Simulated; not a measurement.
# Ca2Ni2Ga4, a composed functional: a self-consistent calculation at fixed positions

Program: an electronic-structure code (development build), plane waves with its own PAW datasets. The cell is strained, with displaced atoms. It was generated, and needn't be a real material.

## Input

Lengths are in Å, energies in eV and positions fractional. Keys for the starting density, mixing and convergence are left out.

```yaml
crystal:
  lattice:
    - [4.153333, 0.012761, -0.009767]
    - [2.06037, -5.237147, -0.003297]
    - [0.016751, 0.002131, -6.992253]
  atoms:
    - { symbol: Ca, position: [0.44091, 0.135524, 0.239028] }
    - { symbol: Ca, position: [0.581736, 0.869941, 0.754793] }
    - { symbol: Ni, position: [0.302017, 0.414576, 0.749738] }
    - { symbol: Ni, position: [0.721811, 0.553206, 0.256773] }
    - { symbol: Ga, position: [0.205145, 0.699191, 0.452745] }
    - { symbol: Ga, position: [0.827711, 0.323964, 0.943922] }
    - { symbol: Ga, position: [0.851355, 0.321551, 0.554422] }
    - { symbol: Ga, position: [0.175143, 0.686915, 0.070043] }
kpoints:
  mp_grid: { grid: [3, 2, 2], shift: [0, 0, 0] }
magnetization:
  spin_polarized: false
scf:
  occupations: { method: fermi_dirac }
hamiltonian:
  pseudopotentials: { kind: paw }
  xc:
    exchange: pbe
    correlation: pbe
    exx: { coeff: 0.119, omega: 0.143 }
basis:
  ecutwfc: 420
```

## Result

The hybrid ran on the mesh above. Its free energy and density were then corrected to a 5×4×3 mesh, by adding the change that a PBE run showed between the two meshes.

- Free energy: -30448.5360 eV per cell, -3806.0670 eV per atom (its zero depends on the PAW datasets)
- Valence electrons: 108
- k-points at the start of the run: 8
- Spin: not polarised

Electrons near each atom are the smooth valence density's integral over a sphere (radii in Å: Ca 1.40, Ni 1.38, Ga 1.40). The spheres may overlap, only waves up to 11 Å⁻¹ are summed, and the values aren't ionic charges.

| Atom | Electrons |
|---|---|
| Ca 1 | 8.49 |
| Ca 2 | 8.47 |
| Ni 3 | 17.74 |
| Ni 4 | 17.78 |
| Ga 5 | 12.03 |
| Ga 6 | 12.08 |
| Ga 7 | 12.06 |
| Ga 8 | 12.03 |

Long-wave Fourier components of the smooth valence density, as its integral over the cell times exp(-iG·r), in electrons:

| h k l | d, Å | Re | Im |
|---|---|---|---|
| 0 0 1 | 6.992 | -0.55 | -0.43 |
| 0 1 0 | 5.244 | -36.8 | -2.32 |
| 0 1 -1 | 4.196 | -15.6 | -2.14 |
| 0 1 1 | 4.194 | 16.6 | -0.05 |
| 1 0 0 | 3.870 | -1.22 | -0.27 |
| 1 1 0 | 3.853 | 7.95 | -2.87 |
| 0 0 2 | 3.496 | -12.2 | -1.22 |
| 1 0 1 | 3.392 | 10.5 | 0.26 |
| 1 1 1 | 3.381 | -14.8 | 0.10 |
| 1 0 -1 | 3.379 | -10.9 | 2.03 |
| 1 1 -1 | 3.369 | 12.0 | 5.58 |
| 0 1 -2 | 2.910 | 5.90 | 2.92 |
| 0 1 2 | 2.908 | 6.92 | 2.19 |
| 1 -1 0 | 2.683 | -20.6 | -1.26 |

This state isn't known to be the ground state.
